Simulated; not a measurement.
# CBrH3, PBE: a self-consistent calculation at fixed positions

Program: an electronic-structure code (development build), plane waves with its own PAW datasets. The system is an isolated atom, molecule or cluster in a periodic box.

## Input

Lengths are in Å, energies in eV and positions fractional. Keys for the starting density, mixing and convergence are left out.

```yaml
crystal:
  lattice:
    - [9.059304, 0.0, 0.0]
    - [0.0, 9.624178, 0.0]
    - [0.0, 0.0, 8.760889]
  atoms:
    - { symbol: C, position: [0.489785784, 0.561437798, 0.518761047] }
    - { symbol: Br, position: [0.394297032, 0.371154496, 0.545902761] }
    - { symbol: H, position: [0.470814424, 0.591114759, 0.407727643] }
    - { symbol: H, position: [0.431677473, 0.628845504, 0.592272357] }
    - { symbol: H, position: [0.605702968, 0.556866059, 0.544171235] }
kpoints:
  mp_grid: { grid: [1, 1, 1], shift: [0.0, 0.0, 0.0] }
magnetization:
  spin_polarized: false
scf:
  occupations: { method: fermi_dirac }
  lower_state_search: "off"
hamiltonian:
  pseudopotentials: { kind: paw }
  xc: pbe
basis:
  ecutwfc: 420
```

## Result

- Free energy: -3082.3571 eV per cell, -616.4714 eV per atom (its zero depends on the PAW datasets)
- Energy extrapolated to zero smearing: -3082.3571 eV per cell
- Valence electrons: 14
- k-points at the start of the run: 1
- Spin: not polarised

Electrons near each atom are the smooth valence density's integral over a sphere (radii in Å: C 1.06, Br 1.40, H 0.66). The spheres may overlap, only waves up to 11 Å⁻¹ are summed, and the values aren't ionic charges.

| Atom | Electrons |
|---|---|
| C 1 | 4.45 |
| Br 2 | 6.08 |
| H 3 | 0.96 |
| H 4 | 0.92 |
| H 5 | 0.89 |

Long-wave Fourier components of the smooth valence density, as its integral over the cell times exp(-iG·r), in electrons:

| h k l | d, Å | Re | Im |
|---|---|---|---|
| 0 1 0 | 9.624 | -10.3 | -1.87 |
| 1 0 0 | 9.059 | -11.3 | -4.19 |
| 0 0 1 | 8.761 | -12.2 | 2.50 |
| 1 1 0 | 6.597 | 6.03 | 3.43 |
| 1 -1 0 | 6.597 | 10.8 | 1.87 |
| 0 1 1 | 6.479 | 9.91 | -0.19 |
| 0 1 -1 | 6.479 | 8.18 | 3.22 |
| 1 0 1 | 6.298 | 10.9 | 1.68 |
| 1 0 -1 | 6.298 | 8.88 | 5.41 |
| 1 1 1 | 5.270 | -6.57 | -2.15 |
| 1 1 -1 | 5.270 | -4.18 | -3.49 |
| 1 -1 1 | 5.270 | -9.49 | 0.23 |
| 1 -1 -1 | 5.270 | -9.44 | -3.52 |
| 0 2 0 | 4.812 | 2.99 | 0.74 |

This state isn't known to be the ground state.
